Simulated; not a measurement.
# F6FeSnMo2Rh6, PBE: a self-consistent calculation at fixed positions

Program: an electronic-structure code (development build), plane waves with its own PAW datasets. The cell is a stack of two films. It was generated, and needn't be a real material.

## Input

Lengths are in Å, energies in eV and positions fractional. Keys for the starting density, mixing and convergence are left out.

```yaml
crystal:
  lattice:
    - [5.428608, -0.178669, 0.050997]
    - [2.55957, 4.540239, 0.004323]
    - [0.090225, -0.04326, 9.913193]
  atoms:
    - { symbol: F, position: [0.903839, 0.708265, 0.414848] }
    - { symbol: F, position: [0.307124, 0.906646, 0.396953] }
    - { symbol: F, position: [0.697761, 0.31851, 0.424389] }
    - { symbol: F, position: [0.389975, 0.554296, 0.183962] }
    - { symbol: F, position: [0.982214, 0.364175, 0.189733] }
    - { symbol: F, position: [0.608122, 0.965643, 0.180516] }
    - { symbol: Fe, position: [0.95585, 0.993499, 0.047307] }
    - { symbol: Sn, position: [0.657973, 0.651557, 0.300808] }
    - { symbol: Mo, position: [0.200562, 0.778249, 0.85422] }
    - { symbol: Mo, position: [0.559254, 0.109391, 0.607629] }
    - { symbol: Rh, position: [0.715846, 0.248171, 0.849136] }
    - { symbol: Rh, position: [0.078674, 0.075617, 0.625804] }
    - { symbol: Rh, position: [0.209694, 0.245527, 0.860837] }
    - { symbol: Rh, position: [0.014889, 0.610877, 0.632099] }
    - { symbol: Rh, position: [0.71896, 0.772383, 0.843794] }
    - { symbol: Rh, position: [0.545487, 0.600775, 0.616788] }
kpoints:
  mp_grid: { grid: [4, 4, 2], shift: [0.5, 0.5, 0.5] }
magnetization:
  spin_polarized: false
scf:
  occupations: { method: fermi_dirac, width: 0.0263 }
  lower_state_search: "off"
hamiltonian:
  pseudopotentials: { kind: paw }
  xc: pbe
basis:
  ecutwfc: 420
```

## Result

- Free energy: -63676.8441 eV per cell, -3979.8028 eV per atom (its zero depends on the PAW datasets)
- Energy extrapolated to zero smearing: -63676.8307 eV per cell
- Valence electrons: 202
- k-points at the start of the run: 16
- Spin: not polarised

Electrons near each atom are the smooth valence density's integral over a sphere (radii in Å: F 0.96, Fe 1.40, Sn 1.40, Mo 1.40, Rh 1.40). The spheres may overlap, only waves up to 11 Å⁻¹ are summed, and the values aren't ionic charges.

| Atom | Electrons |
|---|---|
| F 1 | 6.76 |
| F 2 | 6.70 |
| F 3 | 6.71 |
| F 4 | 6.64 |
| F 5 | 6.67 |
| F 6 | 6.71 |
| Fe 7 | 15.38 |
| Sn 8 | 12.87 |
| Mo 9 | 12.79 |
| Mo 10 | 12.51 |
| Rh 11 | 16.41 |
| Rh 12 | 16.32 |
| Rh 13 | 16.26 |
| Rh 14 | 16.40 |
| Rh 15 | 16.37 |
| Rh 16 | 16.37 |

Long-wave Fourier components of the smooth valence density, as its integral over the cell times exp(-iG·r), in electrons:

| h k l | d, Å | Re | Im |
|---|---|---|---|
| 0 0 1 | 9.912 | -6.25 | 45.5 |
| 0 0 2 | 4.956 | -15.1 | -0.45 |
| 1 0 0 | 4.816 | 8.67 | 20.3 |
| 0 1 0 | 4.622 | 7.55 | 12.2 |
| 1 1 0 | 4.545 | 6.85 | -11.8 |
| 1 0 1 | 4.367 | 19.2 | 6.48 |
| 1 0 -1 | 4.298 | 4.71 | -10.6 |
| 0 1 -1 | 4.202 | 7.50 | -16.9 |
| 0 1 1 | 4.176 | 23.6 | -4.18 |
| 1 1 1 | 4.149 | -1.19 | 11.0 |
| 1 1 -1 | 4.114 | 13.5 | 11.1 |
| 1 0 2 | 3.489 | 5.68 | -10.6 |
| 1 0 -2 | 3.419 | 19.4 | 4.63 |
| 0 1 -2 | 3.394 | 17.0 | -4.55 |

This state isn't known to be the ground state.
